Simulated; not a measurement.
# Ag3Cu2Hf, r2SCAN: a self-consistent calculation at fixed positions

Program: an electronic-structure code (development build), plane waves with its own PAW datasets. The cell is a known structure type with other elements put in, at an estimated volume. It was generated, and needn't be a real material.

## Input

Lengths are in Å, energies in eV and positions fractional. Keys for the starting density, mixing and convergence are left out.

```yaml
crystal:
  lattice:
    - [2.692725, 4.663934, 0.0]
    - [-2.692725, 4.663934, 0.0]
    - [0.0, 0.0, 4.299023]
  atoms:
    - { symbol: Ag, position: [0.5, 0.5, 0.5] }
    - { symbol: Ag, position: [0.5, 0.0, 0.5] }
    - { symbol: Ag, position: [0.0, 0.5, 0.5] }
    - { symbol: Cu, position: [0.3333, 0.3334, 0.0] }
    - { symbol: Cu, position: [0.6666, 0.6667, 0.0] }
    - { symbol: Hf, position: [0.0, 0.0, 0.0] }
kpoints:
  mp_grid: { grid: [4, 4, 4], shift: [0.0, 0.0, 0.0] }
magnetization:
  spin_polarized: false
scf:
  occupations: { method: tetrahedron }
  lower_state_search: "off"
hamiltonian:
  pseudopotentials: { kind: paw }
  xc: r2scan
basis:
  ecutwfc: 500
```

## Result

- Free energy: -51805.5296 eV per cell, -8634.2549 eV per atom (its zero depends on the PAW datasets)
- Valence electrons: 121
- k-points at the start of the run: 21
- Spin: not polarised

Electrons near each atom are the smooth valence density's integral over a sphere (radii in Å: Ag 1.40, Cu 1.40, Hf 1.40). The spheres may overlap, only waves up to 11 Å⁻¹ are summed, and the values aren't ionic charges.

| Atom | Electrons |
|---|---|
| Ag 1 | 18.26 |
| Ag 2 | 18.26 |
| Ag 3 | 18.26 |
| Cu 4 | 18.52 |
| Cu 5 | 18.52 |
| Hf 6 | 23.46 |

Long-wave Fourier components of the smooth valence density, as its integral over the cell times exp(-iG·r), in electrons:

| h k l | d, Å | Re | Im |
|---|---|---|---|
| 0 1 0 | 4.664 | -11.4 | 0.01 |
| 1 0 0 | 4.664 | -11.4 | -0.01 |
| 1 1 0 | 4.664 | -11.4 | 0.00 |
| 0 0 1 | 4.299 | 7.66 | 0.00 |
| 0 1 1 | 3.161 | 16.0 | 0.00 |
| 0 1 -1 | 3.161 | 16.0 | 0.00 |
| 1 0 1 | 3.161 | 16.0 | 0.00 |
| 1 0 -1 | 3.161 | 16.0 | 0.00 |
| 1 1 1 | 3.161 | 16.0 | 0.00 |
| 1 1 -1 | 3.161 | 16.0 | 0.00 |
| 1 -1 0 | 2.693 | 32.0 | 0.02 |
| 1 2 0 | 2.693 | 32.0 | -0.01 |
| 2 1 0 | 2.693 | 32.0 | 0.01 |
| 0 2 0 | 2.332 | 31.7 | 0.01 |

This state isn't known to be the ground state.
